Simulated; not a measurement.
# NdBr3Cs, PBE +U with spin-orbit coupling: a self-consistent calculation at fixed positions

Program: an electronic-structure code (development build), plane waves with its own PAW datasets. The cell is a known structure type with other elements put in, at an estimated volume. It was generated, and needn't be a real material.

## Input

Lengths are in Å, energies in eV and positions fractional. Keys for the starting density, mixing and convergence are left out.

```yaml
crystal:
  lattice:
    - [6.17333571, 0.0, 0.0]
    - [0.0, 6.17333571, 0.0]
    - [0.0, 0.0, 6.17333571]
  atoms:
    - { symbol: Nd, position: [0.0, 0.0, 0.0] }
    - { symbol: Br, position: [0.5, 0.0, 0.0] }
    - { symbol: Br, position: [0.0, 0.5, 0.0] }
    - { symbol: Br, position: [0.0, 0.0, 0.5] }
    - { symbol: Cs, position: [0.5, 0.5, 0.5] }
kpoints:
  mp_grid: { grid: [3, 3, 3], shift: [0.5, 0.5, 0.5] }
magnetization:
  noncollinear: true
  spin_orbit: true
scf:
  occupations: { method: fermi_dirac }
hamiltonian:
  pseudopotentials: { kind: paw_fr }
  xc: pbe
  hubbard:
    projectors: all-electron-ortho-atomic
    sites: [{ species: Nd, l: f, u_eff: 7.37 }]
basis:
  ecutwfc: 420
```

## Result

- Free energy: -21370.0768 eV per cell, -4274.0154 eV per atom (its zero depends on the PAW datasets)
- Energy extrapolated to zero smearing: -21370.0767 eV per cell
- Valence electrons: 44
- k-points at the start of the run: 4
- Spin: spinor wavefunctions, with every site's spin moment under 0.01 μB

Electrons near each atom are the smooth valence density's integral over a sphere (radii in Å: Nd 1.40, Br 1.40, Cs 1.40). The spheres may overlap, only waves up to 11 Å⁻¹ are summed, and the values aren't ionic charges.

| Atom | Electrons |
|---|---|
| Nd 1 | 11.63 |
| Br 2 | 6.10 |
| Br 3 | 6.10 |
| Br 4 | 6.10 |
| Cs 5 | 6.66 |

Eigenvalues of the Hubbard occupation matrices (spin and orbital together):

- Nd 1 4f: 0.00 0.00 0.00 0.00 0.00 0.00 0.00 0.00 0.00 0.00 0.99 0.99 0.99 0.99

Long-wave Fourier components of the smooth valence density, as its integral over the cell times exp(-iG·r), in electrons:

| h k l | d, Å | Re | Im |
|---|---|---|---|
| 0 0 1 | 6.173 | 10.5 | 0.00 |
| 0 1 0 | 6.173 | 10.5 | 0.00 |
| 1 0 0 | 6.173 | 10.5 | 0.00 |
| 0 1 1 | 4.365 | 9.75 | 0.00 |
| 0 1 -1 | 4.365 | 9.75 | 0.00 |
| 1 0 1 | 4.365 | 9.75 | 0.00 |
| 1 0 -1 | 4.365 | 9.75 | 0.00 |
| 1 1 0 | 4.365 | 9.75 | 0.00 |
| 1 -1 0 | 4.365 | 9.75 | 0.00 |
| 1 1 1 | 3.564 | -7.32 | 0.00 |
| 1 1 -1 | 3.564 | -7.32 | 0.00 |
| 1 -1 1 | 3.564 | -7.32 | 0.00 |
| 1 -1 -1 | 3.564 | -7.32 | 0.00 |
| 0 0 2 | 3.087 | 19.4 | 0.00 |

A later search on this cell and these settings reached a lower state, so the state above isn't the ground state. An open f shell has many self-consistent states, and a run often ends in a higher one.
